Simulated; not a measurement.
# TlSc3BRhCe2In8, r2SCAN: a self-consistent calculation at fixed positions

Program: an electronic-structure code (development build), plane waves with its own PAW datasets. The cell is a stack of two films. It was generated, and needn't be a real material.

## Input

Lengths are in Å, energies in eV and positions fractional. Keys for the starting density, mixing and convergence are left out.

```yaml
crystal:
  lattice:
    - [4.679766, -0.072984, 0.032696]
    - [0.072984, -4.630897, 0.019957]
    - [0.123932, -0.075645, 17.76546]
  atoms:
    - { symbol: Tl, position: [0.689983, 0.774326, 0.063822] }
    - { symbol: Sc, position: [0.186159, 0.277704, 0.061439] }
    - { symbol: Sc, position: [0.188899, 0.776799, 0.186644] }
    - { symbol: Sc, position: [0.684932, 0.273415, 0.189548] }
    - { symbol: B, position: [0.17875, 0.284702, 0.188096] }
    - { symbol: Rh, position: [0.011409, 0.519918, 0.942914] }
    - { symbol: Ce, position: [0.995163, 0.517917, 0.440748] }
    - { symbol: Ce, position: [0.006134, 0.500543, 0.719286] }
    - { symbol: In, position: [0.012307, 0.002311, 0.578646] }
    - { symbol: In, position: [0.507281, 0.503796, 0.578215] }
    - { symbol: In, position: [0.0089, 0.024172, 0.301273] }
    - { symbol: In, position: [0.502189, 0.507048, 0.301336] }
    - { symbol: In, position: [0.990783, 0.999616, 0.854424] }
    - { symbol: In, position: [0.497114, 0.517678, 0.857487] }
    - { symbol: In, position: [0.50444, 0.009319, 0.440112] }
    - { symbol: In, position: [0.501969, 0.025225, 0.721339] }
kpoints:
  mp_grid: { grid: [4, 4, 1], shift: [0.0, 0.5, 0.5] }
magnetization:
  spin_polarized: false
scf:
  occupations: { method: methfessel_paxton, width: 0.0469 }
  lower_state_search: standard
hamiltonian:
  pseudopotentials: { kind: paw }
  xc: r2scan
basis:
  ecutwfc: 500
```

## Result

- Free energy: -82528.6864 eV per cell, -5158.0429 eV per atom (its zero depends on the PAW datasets)
- Energy extrapolated to zero smearing: -82528.6860 eV per cell
- Valence electrons: 194
- k-points at the start of the run: 8
- Spin: not polarised

Electrons near each atom are the smooth valence density's integral over a sphere (radii in Å: Tl 1.40, Sc 1.40, B 1.15, Rh 1.40, Ce 1.40, In 1.40). The spheres may overlap, only waves up to 11 Å⁻¹ are summed, and the values aren't ionic charges.

| Atom | Electrons |
|---|---|
| Tl 1 | 11.37 |
| Sc 2 | 9.55 |
| Sc 3 | 9.83 |
| Sc 4 | 9.85 |
| B 5 | 2.93 |
| Rh 6 | 16.22 |
| Ce 7 | 9.30 |
| Ce 8 | 9.29 |
| In 9 | 11.43 |
| In 10 | 11.43 |
| In 11 | 11.69 |
| In 12 | 11.67 |
| In 13 | 11.44 |
| In 14 | 11.43 |
| In 15 | 11.46 |
| In 16 | 11.47 |

Long-wave Fourier components of the smooth valence density, as its integral over the cell times exp(-iG·r), in electrons:

| h k l | d, Å | Re | Im |
|---|---|---|---|
| 0 0 1 | 17.764 | 4.69 | -2.84 |
| 0 0 2 | 8.882 | -4.91 | 3.65 |
| 0 0 3 | 5.921 | -6.64 | 11.4 |
| 1 0 0 | 4.678 | 9.65 | -1.76 |
| 0 1 0 | 4.629 | -9.51 | -0.22 |
| 1 0 1 | 4.539 | 14.3 | 2.51 |
| 1 0 -1 | 4.508 | 16.6 | -3.39 |
| 0 1 1 | 4.489 | -17.9 | 0.25 |
| 0 1 -1 | 4.471 | -13.2 | 5.97 |
| 0 0 4 | 4.441 | -3.62 | -2.56 |
| 1 0 2 | 4.162 | 8.93 | 9.01 |
| 0 1 2 | 4.119 | -12.9 | -1.61 |
| 1 0 -2 | 4.115 | 10.3 | -5.34 |
| 0 1 -2 | 4.091 | -8.14 | 13.3 |

This state isn't known to be the ground state.
